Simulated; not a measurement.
# Co2C2O6, PBE: a self-consistent calculation at fixed positions

Program: an electronic-structure code (development build), plane waves with its own PAW datasets. The cell is strained, with displaced atoms. It was generated, and needn't be a real material.

## Input

Lengths are in Å, energies in eV and positions fractional. Keys for the starting density, mixing and convergence are left out.

```yaml
crystal:
  lattice:
    - [4.677382, 0.065566, 0.056425]
    - [-2.281909, 4.101382, 0.001334]
    - [0.022514, -2.719605, 4.902306]
  atoms:
    - { symbol: Co, position: [0.99839, 0.9735, 0.005231] }
    - { symbol: Co, position: [0.488783, 0.002268, 0.510902] }
    - { symbol: C, position: [0.262501, 0.517721, 0.768684] }
    - { symbol: C, position: [0.71763, 0.475161, 0.232598] }
    - { symbol: O, position: [0.970776, 0.239644, 0.749931] }
    - { symbol: O, position: [0.55138, 0.563109, 0.761268] }
    - { symbol: O, position: [0.251559, 0.79349, 0.766181] }
    - { symbol: O, position: [0.021268, 0.774532, 0.238494] }
    - { symbol: O, position: [0.462088, 0.496904, 0.249786] }
    - { symbol: O, position: [0.758131, 0.215328, 0.260843] }
kpoints:
  mp_grid: { grid: [5, 5, 4], shift: [0.5, 0.5, 0.5] }
magnetization:
  spin_polarized: false
scf:
  occupations: { method: fermi_dirac, width: 0.1327 }
  lower_state_search: "off"
hamiltonian:
  pseudopotentials: { kind: paw }
  xc: pbe
basis:
  ecutwfc: 420
```

## Result

- Free energy: -14152.1935 eV per cell, -1415.2194 eV per atom (its zero depends on the PAW datasets)
- Energy extrapolated to zero smearing: -14151.9620 eV per cell
- Valence electrons: 78
- k-points at the start of the run: 50
- Spin: not polarised

Electrons near each atom are the smooth valence density's integral over a sphere (radii in Å: Co 1.39, C 1.06, O 0.95). The spheres may overlap, only waves up to 11 Å⁻¹ are summed, and the values aren't ionic charges.

| Atom | Electrons |
|---|---|
| Co 1 | 16.81 |
| Co 2 | 16.35 |
| C 3 | 5.70 |
| C 4 | 5.28 |
| O 5 | 5.84 |
| O 6 | 5.97 |
| O 7 | 5.92 |
| O 8 | 5.77 |
| O 9 | 5.98 |
| O 10 | 5.79 |

Long-wave Fourier components of the smooth valence density, as the integral over the cell of the density times exp(-iG·r), in electrons:

| h k l | d, Å | Re | Im |
|---|---|---|---|
| 0 0 1 | 4.921 | 1.64 | 0.53 |
| 1 0 0 | 3.996 | -0.16 | -0.23 |
| 0 1 -1 | 3.965 | 1.39 | 3.15 |
| 1 -1 0 | 3.867 | -0.41 | -1.89 |
| 0 1 0 | 3.628 | 16.2 | 3.63 |
| 1 0 -1 | 3.554 | 16.6 | 1.57 |
| 1 -1 1 | 3.553 | 15.8 | -3.59 |
| 1 0 1 | 2.788 | 32.3 | -0.86 |
| 0 1 -2 | 2.734 | 31.9 | 3.26 |
| 1 -1 -1 | 2.701 | 32.5 | 0.54 |
| 0 0 2 | 2.460 | -3.33 | -0.99 |
| 0 1 1 | 2.418 | -2.32 | 3.55 |
| 1 1 -1 | 2.403 | 12.8 | 4.89 |
| 1 -1 2 | 2.396 | -1.37 | -3.73 |

This state isn't known to be the ground state. Spin polarisation was switched off, and a magnetic state may lie much lower.
